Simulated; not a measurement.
# K2Sb2Al2Cl7, r2SCAN: a self-consistent calculation at fixed positions

Program: an electronic-structure code (development build), plane waves with its own PAW datasets. The cell is a known structure type with other elements put in, at an estimated volume. It was generated, and needn't be a real material.

## Input

Lengths are in Å, energies in eV and positions fractional. Keys for the starting density, mixing and convergence are left out.

```yaml
crystal:
  lattice:
    - [6.523187, 0.0, 0.0]
    - [-3.261594, 5.649248, 0.0]
    - [0.0, 0.0, 9.317184]
  atoms:
    - { symbol: K, position: [0.33333, 0.66667, 0.58969] }
    - { symbol: K, position: [0.66667, 0.33333, 0.41031] }
    - { symbol: Sb, position: [0.33333, 0.66667, 0.15516] }
    - { symbol: Sb, position: [0.66667, 0.33333, 0.84484] }
    - { symbol: Al, position: [0.0, 0.0, 0.21158] }
    - { symbol: Al, position: [0.0, 0.0, 0.78842] }
    - { symbol: Cl, position: [0.16874, 0.83126, 0.2895] }
    - { symbol: Cl, position: [0.16874, 0.33748, 0.2895] }
    - { symbol: Cl, position: [0.66252, 0.83126, 0.2895] }
    - { symbol: Cl, position: [0.83126, 0.16874, 0.7105] }
    - { symbol: Cl, position: [0.33748, 0.16874, 0.7105] }
    - { symbol: Cl, position: [0.83126, 0.66252, 0.7105] }
    - { symbol: Cl, position: [0.0, 0.0, 0.0] }
kpoints:
  mp_grid: { grid: [3, 3, 2], shift: [0.0, 0.0, 0.5] }
magnetization:
  spin_polarized: false
scf:
  occupations: { method: methfessel_paxton, width: 0.0298 }
  lower_state_search: "off"
hamiltonian:
  pseudopotentials: { kind: paw }
  xc: r2scan
basis:
  ecutwfc: 500
```

## Result

- Free energy: -24743.8295 eV per cell, -1903.3715 eV per atom (its zero depends on the PAW datasets)
- Energy extrapolated to zero smearing: -24743.8284 eV per cell
- Valence electrons: 103
- k-points at the start of the run: 4
- Spin: not polarised

Electrons near each atom are the smooth valence density's integral over a sphere (radii in Å: K 1.40, Sb 1.40, Al 1.40, Cl 1.28). The spheres may overlap, only waves up to 11 Å⁻¹ are summed, and the values aren't ionic charges.

| Atom | Electrons |
|---|---|
| K 1 | 7.80 |
| K 2 | 7.80 |
| Sb 3 | 13.62 |
| Sb 4 | 13.62 |
| Al 5 | 3.64 |
| Al 6 | 3.64 |
| Cl 7 | 6.57 |
| Cl 8 | 6.57 |
| Cl 9 | 6.57 |
| Cl 10 | 6.57 |
| Cl 11 | 6.57 |
| Cl 12 | 6.57 |
| Cl 13 | 6.55 |

Long-wave Fourier components of the smooth valence density, as its integral over the cell times exp(-iG·r), in electrons:

| h k l | d, Å | Re | Im |
|---|---|---|---|
| 0 0 1 | 9.317 | 0.25 | 0.00 |
| 0 1 0 | 5.649 | -5.35 | 0.00 |
| 1 0 0 | 5.649 | -5.35 | 0.00 |
| 1 -1 0 | 5.649 | -5.35 | 0.00 |
| 0 1 1 | 4.831 | 23.3 | 0.00 |
| 0 1 -1 | 4.831 | -16.6 | 0.00 |
| 1 0 1 | 4.831 | -16.6 | 0.00 |
| 1 0 -1 | 4.831 | 23.3 | 0.00 |
| 1 -1 1 | 4.831 | 23.3 | 0.00 |
| 1 -1 -1 | 4.831 | -16.6 | 0.00 |
| 0 0 2 | 4.659 | -27.1 | 0.00 |
| 0 1 2 | 3.594 | 22.2 | 0.00 |
| 0 1 -2 | 3.594 | -21.3 | 0.00 |
| 1 0 2 | 3.594 | -21.3 | 0.00 |

This state isn't known to be the ground state.
